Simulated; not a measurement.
# Pt4Yb2, PBE: a self-consistent calculation at fixed positions

Program: an electronic-structure code (development build), plane waves with its own PAW datasets. The cell is a known structure type with other elements put in, then strained and with its atoms displaced. It was generated, and needn't be a real material.

## Input

Lengths are in Å, energies in eV and positions fractional. Keys for the starting density, mixing and convergence are left out.

```yaml
crystal:
  lattice:
    - [0.012558, 3.849114, 3.894417]
    - [3.881013, -0.027845, 3.93482]
    - [3.718642, 3.727146, 0.134526]
  atoms:
    - { symbol: Pt, position: [0.631331, 0.623594, 0.628178] }
    - { symbol: Pt, position: [0.129224, 0.626847, 0.631737] }
    - { symbol: Pt, position: [0.63021, 0.63261, 0.124283] }
    - { symbol: Pt, position: [0.631425, 0.115562, 0.627817] }
    - { symbol: Yb, position: [0.002965, 0.990727, 0.001817] }
    - { symbol: Yb, position: [0.242909, 0.254468, 0.263644] }
kpoints:
  mp_grid: { grid: [4, 4, 4], shift: [0.5, 0.5, 0.5] }
magnetization:
  spin_polarized: false
scf:
  occupations: { method: gaussian, width: 0.1826 }
  lower_state_search: "off"
hamiltonian:
  pseudopotentials: { kind: paw }
  xc: pbe
basis:
  ecutwfc: 420
```

## Result

- Free energy: -77687.8967 eV per cell, -12947.9828 eV per atom (its zero depends on the PAW datasets)
- Energy extrapolated to zero smearing: -77687.8192 eV per cell
- Valence electrons: 120
- k-points at the start of the run: 32
- Spin: not polarised

Electrons near each atom are the smooth valence density's integral over a sphere (radii in Å: Pt 1.40, Yb 1.40). The spheres may overlap, only waves up to 11 Å⁻¹ are summed, and the values aren't ionic charges.

| Atom | Electrons |
|---|---|
| Pt 1 | 17.12 |
| Pt 2 | 17.13 |
| Pt 3 | 17.20 |
| Pt 4 | 17.11 |
| Yb 5 | 22.10 |
| Yb 6 | 22.09 |

Long-wave Fourier components of the smooth valence density, as the integral over the cell of the density times exp(-iG·r), in electrons:

| h k l | d, Å | Re | Im |
|---|---|---|---|
| 0 1 0 | 4.492 | 0.15 | 2.62 |
| 1 1 1 | 4.446 | 0.01 | 1.26 |
| 1 0 0 | 4.429 | 1.44 | 0.82 |
| 0 0 1 | 4.243 | -1.05 | 0.88 |
| 1 1 0 | 3.843 | -1.22 | 0.49 |
| 1 0 1 | 3.799 | -0.25 | 0.22 |
| 0 1 1 | 3.788 | -0.72 | 2.98 |
| 1 2 1 | 2.763 | 30.9 | -2.51 |
| 1 -1 0 | 2.738 | 30.8 | 0.74 |
| 2 1 1 | 2.738 | 30.9 | 0.28 |
| 0 1 -1 | 2.667 | 30.3 | 2.28 |
| 1 0 -1 | 2.637 | 30.0 | 1.65 |
| 1 1 2 | 2.630 | 29.8 | -2.03 |
| 2 2 1 | 2.350 | 24.6 | -24.7 |

This state isn't known to be the ground state.
